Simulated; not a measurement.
# Lu2Bi4O8Br2, PBE: a self-consistent calculation at fixed positions

Program: an electronic-structure code (development build), plane waves with its own PAW datasets. The cell is a slab in vacuum. It was generated, and needn't be a real material.

## Input

Lengths are in Å, energies in eV and positions fractional. Keys for the starting density, mixing and convergence are left out.

```yaml
crystal:
  lattice:
    - [3.907108, 0.0, 0.0]
    - [0.086518, 9.248049, 0.0]
    - [0.0, 0.0, 22.35545955]
  atoms:
    - { symbol: Lu, position: [0.025343, 0.016519, 0.45289491] }
    - { symbol: Lu, position: [0.019598, 0.006217, 0.62906961] }
    - { symbol: Bi, position: [0.532547, 0.727617, 0.37323921] }
    - { symbol: Bi, position: [0.489479, 0.737696, 0.54905467] }
    - { symbol: Bi, position: [0.483978, 0.270862, 0.37164803] }
    - { symbol: Bi, position: [0.481951, 0.282314, 0.5363303] }
    - { symbol: O, position: [0.988496, 0.841093, 0.36769973] }
    - { symbol: O, position: [0.991439, 0.861439, 0.54459885] }
    - { symbol: O, position: [0.543329, 0.864397, 0.45891649] }
    - { symbol: O, position: [0.519826, 0.86254, 0.63230027] }
    - { symbol: O, position: [0.992282, 0.168712, 0.36783699] }
    - { symbol: O, position: [0.004214, 0.148859, 0.54306274] }
    - { symbol: O, position: [0.511186, 0.162373, 0.45436747] }
    - { symbol: O, position: [0.509136, 0.158248, 0.62734286] }
    - { symbol: Br, position: [0.992973, 0.500549, 0.45536302] }
    - { symbol: Br, position: [0.982772, 0.503691, 0.63003296] }
kpoints:
  mp_grid: { grid: [5, 2, 1], shift: [0.0, 0.0, 0.0] }
magnetization:
  spin_polarized: false
scf:
  occupations: { method: fermi_dirac }
hamiltonian:
  pseudopotentials: { kind: paw }
  xc: pbe
basis:
  ecutwfc: 420
efield:
  axis: 3
  dipole_correction: true
```

## Result

- Free energy: -89162.4682 eV per cell, -5572.6543 eV per atom (its zero depends on the PAW datasets)
- Energy extrapolated to zero smearing: -89162.3997 eV per cell
- Valence electrons: 172
- k-points at the start of the run: 6
- Spin: not polarised

Electrons near each atom are the smooth valence density's integral over a sphere (radii in Å: Lu 1.40, Bi 1.40, O 0.95, Br 1.40). The spheres may overlap, only waves up to 11 Å⁻¹ are summed, and the values aren't ionic charges.

| Atom | Electrons |
|---|---|
| Lu 1 | 22.81 |
| Lu 2 | 22.77 |
| Bi 3 | 12.71 |
| Bi 4 | 12.69 |
| Bi 5 | 12.82 |
| Bi 6 | 12.70 |
| O 7 | 5.61 |
| O 8 | 5.66 |
| O 9 | 5.62 |
| O 10 | 5.59 |
| O 11 | 5.65 |
| O 12 | 5.65 |
| O 13 | 5.75 |
| O 14 | 5.53 |
| Br 15 | 6.04 |
| Br 16 | 5.96 |

Long-wave Fourier components of the smooth valence density, as its integral over the cell times exp(-iG·r), in electrons:

| h k l | d, Å | Re | Im |
|---|---|---|---|
| 0 0 1 | 22.355 | -140 | 0.50 |
| 0 0 2 | 11.178 | 65.6 | -0.10 |
| 0 1 0 | 9.248 | 54.0 | -4.41 |
| 0 1 1 | 8.546 | -45.8 | 13.6 |
| 0 1 -1 | 8.546 | -42.8 | -5.42 |
| 0 0 3 | 7.452 | 7.50 | -1.81 |
| 0 1 2 | 7.125 | 23.6 | -13.5 |
| 0 1 -2 | 7.125 | 18.4 | 6.84 |
| 0 1 3 | 5.803 | -0.45 | 1.79 |
| 0 1 -3 | 5.803 | 5.99 | 3.46 |
| 0 0 4 | 5.589 | -41.3 | 4.93 |
| 0 1 4 | 4.783 | -11.2 | 15.9 |
| 0 1 -4 | 4.783 | -18.2 | -20.7 |
| 0 2 0 | 4.624 | -5.07 | -2.21 |

This state isn't known to be the ground state.
